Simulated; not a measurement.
# HoInAg2, r2SCAN: a self-consistent calculation at fixed positions

Program: an electronic-structure code (development build), plane waves with its own PAW datasets. The cell is a known structure type with other elements put in, then strained and with its atoms displaced. It was generated, and needn't be a real material.

## Input

Lengths are in Å, energies in eV and positions fractional. Keys for the starting density, mixing and convergence are left out.

```yaml
crystal:
  lattice:
    - [0.013129, 3.507753, 3.477592]
    - [3.427987, 0.046043, 3.444679]
    - [3.457599, 3.504451, 0.016431]
  atoms:
    - { symbol: Ho, position: [0.038357, 0.977148, 0.996569] }
    - { symbol: In, position: [0.57684, 0.497849, 0.464069] }
    - { symbol: Ag, position: [0.272009, 0.206127, 0.258459] }
    - { symbol: Ag, position: [0.697971, 0.746125, 0.789553] }
kpoints:
  mp_grid: { grid: [5, 5, 5], shift: [0.0, 0.5, 0.5] }
magnetization:
  spin_polarized: false
scf:
  occupations: { method: fermi_dirac, width: 0.0545 }
  lower_state_search: standard
hamiltonian:
  pseudopotentials: { kind: paw }
  xc: r2scan
basis:
  ecutwfc: 500
```

## Result

- Free energy: -32148.5086 eV per cell, -8037.1272 eV per atom (its zero depends on the PAW datasets)
- Energy extrapolated to zero smearing: -32148.4078 eV per cell
- Valence electrons: 72
- k-points at the start of the run: 63
- Spin: not polarised

Electrons near each atom are the smooth valence density's integral over a sphere (radii in Å: Ho 1.40, In 1.40, Ag 1.40). The spheres may overlap, only waves up to 11 Å⁻¹ are summed, and the values aren't ionic charges.

| Atom | Electrons |
|---|---|
| Ho 1 | 18.98 |
| In 2 | 11.56 |
| Ag 3 | 18.19 |
| Ag 4 | 18.23 |

Long-wave Fourier components of the smooth valence density, as its integral over the cell times exp(-iG·r), in electrons:

| h k l | d, Å | Re | Im |
|---|---|---|---|
| 1 1 1 | 4.021 | 7.09 | 1.09 |
| 1 0 0 | 4.001 | 0.31 | -0.12 |
| 0 0 1 | 3.996 | 9.69 | -2.20 |
| 0 1 0 | 3.950 | 10.1 | 2.69 |
| 1 0 1 | 3.483 | -4.82 | -3.86 |
| 1 1 0 | 3.453 | -4.47 | -12.0 |
| 0 1 1 | 3.436 | -4.21 | 4.46 |
| 2 1 1 | 2.470 | 36.1 | -3.83 |
| 1 1 2 | 2.461 | 38.9 | -1.96 |
| 1 0 -1 | 2.442 | 35.1 | -2.08 |
| 0 1 -1 | 2.435 | 37.5 | 6.37 |
| 1 -1 0 | 2.431 | 35.6 | -8.27 |
| 1 2 1 | 2.429 | 37.6 | 4.44 |
| 2 1 2 | 2.110 | 2.55 | -0.57 |

This state isn't known to be the ground state.
